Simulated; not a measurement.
# Sr2Ni2O3, r2SCAN: a self-consistent calculation at fixed positions

Program: an electronic-structure code (development build), plane waves with its own PAW datasets. The cell is a crystal's, with a point defect. It was generated, and needn't be a real material.

## Input

Lengths are in Å, energies in eV and positions fractional. Keys for the starting density, mixing and convergence are left out.

```yaml
crystal:
  lattice:
    - [3.589942, 0.090692, 0.004659]
    - [1.587779, -8.079833, -0.086243]
    - [-0.005094, -0.042386, -3.946895]
  atoms:
    - { symbol: Sr, position: [0.335418, 0.342888, 0.750775] }
    - { symbol: Sr, position: [0.657791, 0.665037, 0.265719] }
    - { symbol: Ni, position: [0.076769, 0.88093, 0.743231] }
    - { symbol: Ni, position: [0.934823, 0.123439, 0.250569] }
    - { symbol: O, position: [0.93506, 0.102656, 0.753698] }
    - { symbol: O, position: [0.043477, 0.88667, 0.255522] }
    - { symbol: O, position: [0.803271, 0.371564, 0.253243] }
kpoints:
  mp_grid: { grid: [5, 3, 5], shift: [0.5, 0.0, 0.5] }
magnetization:
  spin_polarized: false
scf:
  occupations: { method: fermi_dirac, width: 0.0805 }
  lower_state_search: "off"
hamiltonian:
  pseudopotentials: { kind: paw }
  xc: r2scan
basis:
  ecutwfc: 500
```

## Result

- Free energy: -20509.1235 eV per cell, -2929.8748 eV per atom (its zero depends on the PAW datasets)
- Energy extrapolated to zero smearing: -20509.0792 eV per cell
- Valence electrons: 74
- k-points at the start of the run: 38
- Spin: not polarised

Electrons near each atom are the smooth valence density's integral over a sphere (radii in Å: Sr 1.40, Ni 1.38, O 0.95). The spheres may overlap, only waves up to 11 Å⁻¹ are summed, and the values aren't ionic charges.

| Atom | Electrons |
|---|---|
| Sr 1 | 8.07 |
| Sr 2 | 8.15 |
| Ni 3 | 18.00 |
| Ni 4 | 17.90 |
| O 5 | 5.72 |
| O 6 | 5.70 |
| O 7 | 5.66 |

Long-wave Fourier components of the smooth valence density, as its integral over the cell times exp(-iG·r), in electrons:

| h k l | d, Å | Re | Im |
|---|---|---|---|
| 0 1 0 | 8.116 | 20.7 | -3.97 |
| 0 2 0 | 4.058 | -2.27 | 5.64 |
| 0 0 1 | 3.946 | -1.43 | -5.06 |
| 0 1 1 | 3.579 | -8.43 | 2.72 |
| 1 0 0 | 3.540 | 31.1 | 4.24 |
| 0 1 -1 | 3.519 | 8.08 | -4.68 |
| 1 1 0 | 3.465 | 33.8 | -4.81 |
| 1 -1 0 | 3.062 | 19.6 | -1.59 |
| 1 2 0 | 2.922 | 21.7 | 0.92 |
| 0 2 1 | 2.860 | -21.1 | 1.24 |
| 0 2 -1 | 2.799 | 21.2 | -2.15 |
| 0 3 0 | 2.705 | -9.37 | -3.33 |
| 1 0 -1 | 2.644 | -19.3 | 1.62 |
| 1 0 1 | 2.627 | 18.4 | -1.84 |

This state isn't known to be the ground state.
